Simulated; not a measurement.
# Lu2Cl2O4H4, r2SCAN: a self-consistent calculation at fixed positions

Program: an electronic-structure code (development build), plane waves with its own PAW datasets. The cell is a known structure type with other elements put in, then strained and with its atoms displaced. It was generated, and needn't be a real material.

## Input

Lengths are in Å, energies in eV and positions fractional. Keys for the starting density, mixing and convergence are left out.

```yaml
crystal:
  lattice:
    - [6.189627, 0.036471, 0.048361]
    - [0.022251, 3.896089, 0.003644]
    - [-2.437543, -0.00859, 6.215176]
  atoms:
    - { symbol: Lu, position: [0.300643, 0.252135, 0.11943] }
    - { symbol: Lu, position: [0.693103, 0.749648, 0.861346] }
    - { symbol: Cl, position: [0.256108, 0.757571, 0.449134] }
    - { symbol: Cl, position: [0.761269, 0.24795, 0.557045] }
    - { symbol: O, position: [0.095362, 0.745212, 0.912139] }
    - { symbol: O, position: [0.90126, 0.244432, 0.095788] }
    - { symbol: H, position: [0.120228, 0.74885, 0.782574] }
    - { symbol: H, position: [0.877577, 0.255882, 0.219704] }
    - { symbol: O, position: [0.570887, 0.747197, 0.164127] }
    - { symbol: O, position: [0.446536, 0.269831, 0.843889] }
    - { symbol: H, position: [0.694183, 0.756443, 0.30547] }
    - { symbol: H, position: [0.296599, 0.253625, 0.702564] }
kpoints:
  mp_grid: { grid: [3, 5, 3], shift: [0.5, 0.5, 0.5] }
magnetization:
  spin_polarized: false
scf:
  occupations: { method: fermi_dirac, width: 0.0227 }
  lower_state_search: "off"
hamiltonian:
  pseudopotentials: { kind: paw }
  xc: r2scan
basis:
  ecutwfc: 500
```

## Result

- Free energy: -34007.8198 eV per cell, -2833.9850 eV per atom (its zero depends on the PAW datasets)
- Energy extrapolated to zero smearing: -34007.8198 eV per cell
- Valence electrons: 92
- k-points at the start of the run: 23
- Spin: not polarised

Electrons near each atom are the smooth valence density's integral over a sphere (radii in Å: Lu 1.40, Cl 1.28, O 0.95, H 0.66). The spheres may overlap, only waves up to 11 Å⁻¹ are summed, and the values aren't ionic charges.

| Atom | Electrons |
|---|---|
| Lu 1 | 22.60 |
| Lu 2 | 22.59 |
| Cl 3 | 6.23 |
| Cl 4 | 6.24 |
| O 5 | 5.91 |
| O 6 | 5.94 |
| H 7 | 1.16 |
| H 8 | 1.28 |
| O 9 | 5.86 |
| O 10 | 5.80 |
| H 11 | 1.02 |
| H 12 | 0.84 |

Long-wave Fourier components of the smooth valence density, as its integral over the cell times exp(-iG·r), in electrons:

| h k l | d, Å | Re | Im |
|---|---|---|---|
| 0 0 1 | 6.234 | 34.7 | 1.64 |
| 1 0 0 | 5.780 | -14.8 | 0.41 |
| 1 0 -1 | 5.285 | 16.2 | -0.54 |
| 0 1 0 | 3.896 | -0.74 | 0.05 |
| 1 0 1 | 3.639 | -26.9 | -2.51 |
| 0 1 1 | 3.306 | -21.4 | -2.24 |
| 0 1 -1 | 3.301 | 19.8 | -1.17 |
| 1 0 -2 | 3.277 | 27.8 | -3.51 |
| 1 1 0 | 3.248 | -23.5 | -0.51 |
| 1 -1 0 | 3.213 | 24.9 | 1.34 |
| 1 1 -1 | 3.149 | -22.3 | 1.92 |
| 1 -1 -1 | 3.123 | 23.1 | -1.41 |
| 0 0 2 | 3.117 | 2.13 | -0.45 |
| 2 0 -1 | 3.075 | -20.7 | -0.68 |

This state isn't known to be the ground state.
